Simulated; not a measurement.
# MoLiCs2Cl6, PBE +U: a self-consistent calculation at fixed positions

Program: an electronic-structure code (development build), plane waves with its own PAW datasets. The cell is a known structure type with other elements put in, at an estimated volume. It was generated, and needn't be a real material.

## Input

Lengths are in Å, energies in eV and positions fractional. Keys for the starting density, mixing and convergence are left out.

```yaml
crystal:
  lattice:
    - [0.0, 4.87331705, 4.87331705]
    - [4.87331705, 0.0, 4.87331705]
    - [4.87331705, 4.87331705, 0.0]
  atoms:
    - { symbol: Mo, position: [0.0, 0.0, 0.0], spin: 3.0 }
    - { symbol: Li, position: [0.5, 0.5, 0.5] }
    - { symbol: Cs, position: [0.25, 0.25, 0.25] }
    - { symbol: Cs, position: [0.75, 0.75, 0.75] }
    - { symbol: Cl, position: [0.75342082, 0.24657918, 0.24657918] }
    - { symbol: Cl, position: [0.24657918, 0.75342082, 0.75342082] }
    - { symbol: Cl, position: [0.24657918, 0.75342082, 0.24657918] }
    - { symbol: Cl, position: [0.75342082, 0.24657918, 0.75342082] }
    - { symbol: Cl, position: [0.24657918, 0.24657918, 0.75342082] }
    - { symbol: Cl, position: [0.75342082, 0.75342082, 0.24657918] }
kpoints:
  mp_grid: { grid: [3, 3, 3], shift: [0.0, 0.0, 0.0] }
magnetization:
  spin_polarized: true
scf:
  occupations: { method: fermi_dirac, width: 0.078 }
hamiltonian:
  pseudopotentials: { kind: paw }
  xc: pbe
  hubbard:
    projectors: all-electron-ortho-atomic
    sites: [{ species: Mo, l: d, u_eff: 3.03 }]
basis:
  ecutwfc: 420
```

## Result

- Free energy: -22991.9436 eV per cell, -2299.1944 eV per atom (its zero depends on the PAW datasets)
- Energy extrapolated to zero smearing: -22991.9436 eV per cell
- Valence electrons: 77
- k-points at the start of the run: 4
- Spin: collinear
- Total spin moment of the cell: about 3.0 μB

Electrons near each atom are the smooth valence density's integral over a sphere (radii in Å: Mo 1.40, Li 1.40, Cs 1.40, Cl 1.28). The spheres may overlap, only waves up to 11 Å⁻¹ are summed, and the values aren't ionic charges. The spin moments are the program's own, from other spheres that don't overlap.

| Atom | Electrons | Spin moment, μB |
|---|---|---|
| Mo 1 | 12.60 | 1.99 |
| Li 2 | 2.79 | -0.01 |
| Cs 3 | 6.72 | 0.00 |
| Cs 4 | 6.72 | 0.00 |
| Cl 5 | 6.32 | 0.02 |
| Cl 6 | 6.32 | 0.02 |
| Cl 7 | 6.32 | 0.02 |
| Cl 8 | 6.32 | 0.02 |
| Cl 9 | 6.32 | 0.02 |
| Cl 10 | 6.32 | 0.02 |

Eigenvalues of the Hubbard occupation matrices (spin up; spin down):

- Mo 1 4d: 0.37 0.37 0.98 0.98 0.98; 0.13 0.13 0.13 0.30 0.30

Long-wave Fourier components of the smooth valence density, as its integral over the cell times exp(-iG·r), in electrons:

| h k l | d, Å | Re | Im |
|---|---|---|---|
| 0 1 0 | 5.627 | 9.77 | 0.00 |
| 1 0 0 | 5.627 | 9.77 | 0.00 |
| 1 1 1 | 5.627 | 9.77 | 0.00 |
| 0 0 1 | 5.627 | 9.77 | 0.00 |
| 0 1 1 | 4.873 | 12.4 | 0.00 |
| 1 0 1 | 4.873 | 12.4 | 0.00 |
| 1 1 0 | 4.873 | 12.4 | 0.00 |
| 1 -1 0 | 3.446 | 9.80 | 0.00 |
| 1 2 1 | 3.446 | 9.80 | 0.00 |
| 2 1 1 | 3.446 | 9.80 | 0.00 |
| 0 1 -1 | 3.446 | 9.80 | 0.00 |
| 1 0 -1 | 3.446 | 9.80 | 0.00 |
| 1 1 2 | 3.446 | 9.80 | 0.00 |
| 0 2 1 | 2.939 | 5.56 | 0.00 |

This state isn't known to be the ground state.
